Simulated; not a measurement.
# O6HfNa2H6, a composed functional: a self-consistent calculation at fixed positions

Program: an electronic-structure code (development build), plane waves with its own PAW datasets. The cell is a slab in vacuum. It was generated, and needn't be a real material.

## Input

Lengths are in Å, energies in eV and positions fractional. Keys for the starting density, mixing and convergence are left out.

```yaml
crystal:
  lattice:
    - [5.71166, 0.0, 0.0]
    - [2.71254, 5.065264, 0.0]
    - [0.0, 0.0, 21.36981128]
  atoms:
    - { symbol: O, position: [0.885412, 0.316347, 0.39775737] }
    - { symbol: O, position: [0.832854, 0.114409, 0.55861136] }
    - { symbol: O, position: [0.399982, 0.692728, 0.45560206] }
    - { symbol: O, position: [0.433814, 0.991792, 0.58007151] }
    - { symbol: O, position: [0.49185, 0.192716, 0.41985849] }
    - { symbol: O, position: [0.901875, 0.585466, 0.52102157] }
    - { symbol: Hf, position: [0.789482, 0.829211, 0.60224263] }
    - { symbol: Na, position: [0.920299, 0.919685, 0.45217319] }
    - { symbol: Na, position: [0.381461, 0.387847, 0.53066539] }
    - { symbol: H, position: [0.970645, 0.42625, 0.40827105] }
    - { symbol: H, position: [0.919278, 0.20811, 0.57169563] }
    - { symbol: H, position: [0.49442, 0.764947, 0.47650889] }
    - { symbol: H, position: [0.289185, 0.877476, 0.5727694] }
    - { symbol: H, position: [0.38223, 0.106523, 0.40696719] }
    - { symbol: H, position: [0.816044, 0.530319, 0.50852471] }
kpoints:
  mp_grid: { grid: [4, 4, 1], shift: [0.0, 0.0, 0.0] }
magnetization:
  spin_polarized: false
scf:
  occupations: { method: cold, width: 0.0292 }
  lower_state_search: "off"
hamiltonian:
  pseudopotentials: { kind: paw }
  xc: { exchange: rpbe, correlation: lyp }
efield:
  axis: 3
  dipole_correction: true
basis:
  ecutwfc: 420
```

## Result

- Free energy: -22212.9105 eV per cell, -1480.8607 eV per atom (its zero depends on the PAW datasets)
- Energy extrapolated to zero smearing: -22212.9098 eV per cell
- Valence electrons: 86
- k-points at the start of the run: 10
- Spin: not polarised

Electrons near each atom are the smooth valence density's integral over a sphere (radii in Å: O 0.95, Hf 1.40, Na 1.40, H 0.66). The spheres may overlap, only waves up to 11 Å⁻¹ are summed, and the values aren't ionic charges.

| Atom | Electrons |
|---|---|
| O 1 | 5.55 |
| O 2 | 5.92 |
| O 3 | 5.70 |
| O 4 | 5.73 |
| O 5 | 5.62 |
| O 6 | 6.07 |
| Hf 7 | 24.30 |
| Na 8 | 8.31 |
| Na 9 | 8.34 |
| H 10 | 1.02 |
| H 11 | 1.15 |
| H 12 | 1.17 |
| H 13 | 0.56 |
| H 14 | 0.97 |
| H 15 | 1.84 |

Long-wave Fourier components of the smooth valence density, as its integral over the cell times exp(-iG·r), in electrons:

| h k l | d, Å | Re | Im |
|---|---|---|---|
| 0 0 1 | 21.370 | -75.6 | 11.7 |
| 0 0 2 | 10.685 | 48.8 | -18.2 |
| 0 0 3 | 7.123 | -16.0 | 17.4 |
| 0 0 4 | 5.343 | -11.6 | -10.5 |
| 0 1 0 | 5.065 | 13.9 | 12.2 |
| 1 0 0 | 5.035 | 2.87 | 25.1 |
| 0 1 1 | 4.929 | -23.8 | -2.19 |
| 0 1 -1 | 4.929 | 2.05 | -17.8 |
| 1 1 0 | 4.915 | -12.7 | 21.6 |
| 1 0 1 | 4.901 | -12.3 | -19.2 |
| 1 0 -1 | 4.901 | 8.38 | -21.2 |
| 1 1 1 | 4.790 | 0.41 | -31.0 |
| 1 1 -1 | 4.790 | 18.5 | -7.15 |
| 0 1 2 | 4.577 | 22.2 | -7.34 |

This state isn't known to be the ground state.
